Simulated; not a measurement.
# NaCd4As3, r2SCAN0: a self-consistent calculation at fixed positions

Program: an electronic-structure code (development build), plane waves with its own PAW datasets. The cell is a known structure type with other elements put in, at an estimated volume. It was generated, and needn't be a real material.

## Input

Lengths are in Å, energies in eV and positions fractional. Keys for the starting density, mixing and convergence are left out.

```yaml
crystal:
  lattice:
    - [4.334161, 0.0, 0.0]
    - [0.0, 4.334161, 0.0]
    - [0.0, 0.0, 10.391775]
  atoms:
    - { symbol: Na, position: [0.0, 0.0, 0.5] }
    - { symbol: Cd, position: [0.0, 0.5, 0.16323] }
    - { symbol: Cd, position: [0.5, 0.0, 0.16323] }
    - { symbol: Cd, position: [0.0, 0.5, 0.83677] }
    - { symbol: Cd, position: [0.5, 0.0, 0.83677] }
    - { symbol: As, position: [0.5, 0.5, 0.3015] }
    - { symbol: As, position: [0.5, 0.5, 0.6985] }
    - { symbol: As, position: [0.0, 0.0, 0.0] }
kpoints:
  mp_grid: { grid: [3, 3, 1], shift: [0, 0, 0] }
magnetization:
  spin_polarized: false
scf:
  occupations: { method: fermi_dirac }
hamiltonian:
  pseudopotentials: { kind: paw }
  xc: r2scan0
basis:
  ecutwfc: 500
```

## Result

The hybrid ran on the mesh above. Its free energy and density were then corrected to a 4×4×2 mesh, by adding the change that an r2SCAN run showed between the two meshes.

- Free energy: -49152.6018 eV per cell, -6144.0752 eV per atom (its zero depends on the PAW datasets)
- Valence electrons: 134
- k-points at the start of the run: 3
- Spin: not polarised

Electrons near each atom are the smooth valence density's integral over a sphere (radii in Å: Na 1.40, Cd 1.40, As 1.40). The spheres may overlap, only waves up to 11 Å⁻¹ are summed, and the values aren't ionic charges.

| Atom | Electrons |
|---|---|
| Na 1 | 8.07 |
| Cd 2 | 18.85 |
| Cd 3 | 18.85 |
| Cd 4 | 18.85 |
| Cd 5 | 18.85 |
| As 6 | 14.21 |
| As 7 | 14.21 |
| As 8 | 14.32 |

Long-wave Fourier components of the smooth valence density, as its integral over the cell times exp(-iG·r), in electrons:

| h k l | d, Å | Re | Im |
|---|---|---|---|
| 0 0 1 | 10.392 | 36.5 | 0.00 |
| 0 0 2 | 5.196 | -31.9 | 0.00 |
| 0 1 0 | 4.334 | -5.01 | 0.00 |
| 1 0 0 | 4.334 | -5.01 | 0.00 |
| 0 1 1 | 4.000 | 12.2 | 0.00 |
| 0 1 -1 | 4.000 | 12.2 | 0.00 |
| 1 0 1 | 4.000 | 12.2 | 0.00 |
| 1 0 -1 | 4.000 | 12.2 | 0.00 |
| 0 0 3 | 3.464 | -36.2 | 0.00 |
| 0 1 2 | 3.328 | 34.9 | 0.00 |
| 0 1 -2 | 3.328 | 34.9 | 0.00 |
| 1 0 2 | 3.328 | 34.9 | 0.00 |
| 1 0 -2 | 3.328 | 34.9 | 0.00 |
| 1 1 0 | 3.065 | -17.2 | 0.00 |

This state isn't known to be the ground state.
